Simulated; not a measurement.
# Sb2Cd2P4, a composed functional: a self-consistent calculation at fixed positions

Program: an electronic-structure code (development build), plane waves with its own PAW datasets. The cell is a known structure type with other elements put in, then strained and with its atoms displaced. It was generated, and needn't be a real material.

## Input

Lengths are in Å, energies in eV and positions fractional. Keys for the starting density, mixing and convergence are left out.

```yaml
crystal:
  lattice:
    - [-0.025007, 5.919506, -0.004896]
    - [5.942878, -0.025007, 0.00296]
    - [2.956158, 2.951842, -5.548383]
  atoms:
    - { symbol: Sb, position: [0.512506, 0.487954, 0.987094] }
    - { symbol: Sb, position: [0.282754, 0.738985, 0.515409] }
    - { symbol: Cd, position: [0.987613, 0.012104, 0.998091] }
    - { symbol: Cd, position: [0.730853, 0.256364, 0.51537] }
    - { symbol: P, position: [0.392066, 0.444816, 0.707508] }
    - { symbol: P, position: [0.596438, 0.142707, 0.225339] }
    - { symbol: P, position: [0.844246, 0.816678, 0.767264] }
    - { symbol: P, position: [0.150109, 0.615306, 0.226528] }
kpoints:
  mp_grid: { grid: [4, 4, 3], shift: [0.5, 0.5, 0.0] }
magnetization:
  spin_polarized: false
scf:
  occupations: { method: fermi_dirac, width: 0.0944 }
  lower_state_search: "off"
hamiltonian:
  pseudopotentials: { kind: paw }
  xc: { exchange: { rpbe: 0.49, rpw86: 0.51 }, correlation: pbe }
total_charge: 1
basis:
  ecutwfc: 420
```

## Result

- Free energy: -32653.2423 eV per cell, -4081.6553 eV per atom (its zero depends on the PAW datasets)
- Energy extrapolated to zero smearing: -32653.1852 eV per cell
- Valence electrons: 89
- k-points at the start of the run: 24
- Spin: not polarised

Electrons near each atom are the smooth valence density's integral over a sphere (radii in Å: Sb 1.40, Cd 1.40, P 1.39). The spheres may overlap, only waves up to 11 Å⁻¹ are summed, and the values aren't ionic charges.

| Atom | Electrons |
|---|---|
| Sb 1 | 13.54 |
| Sb 2 | 13.49 |
| Cd 3 | 18.66 |
| Cd 4 | 18.71 |
| P 5 | 5.19 |
| P 6 | 4.76 |
| P 7 | 4.66 |
| P 8 | 4.39 |

Long-wave Fourier components of the smooth valence density, as its integral over the cell times exp(-iG·r), in electrons:

| h k l | d, Å | Re | Im |
|---|---|---|---|
| 0 0 1 | 5.547 | 0.63 | 4.01 |
| 0 1 0 | 5.241 | 1.16 | -5.65 |
| 0 1 1 | 5.236 | 5.72 | 1.22 |
| 1 0 1 | 5.226 | 8.22 | -3.20 |
| 1 0 0 | 5.219 | -1.07 | 7.38 |
| 1 -1 0 | 4.212 | 0.29 | 1.50 |
| 1 1 1 | 4.176 | 0.51 | 4.14 |
| 1 -1 1 | 3.357 | 45.6 | 7.42 |
| 1 -1 -1 | 3.351 | 46.5 | -7.09 |
| 1 1 2 | 3.337 | 49.1 | -11.3 |
| 1 1 0 | 3.336 | 47.7 | 8.10 |
| 0 1 -1 | 3.141 | 7.50 | 4.85 |
| 1 0 2 | 3.139 | 1.80 | 7.23 |
| 0 1 2 | 3.139 | 3.18 | -7.02 |

This state isn't known to be the ground state.
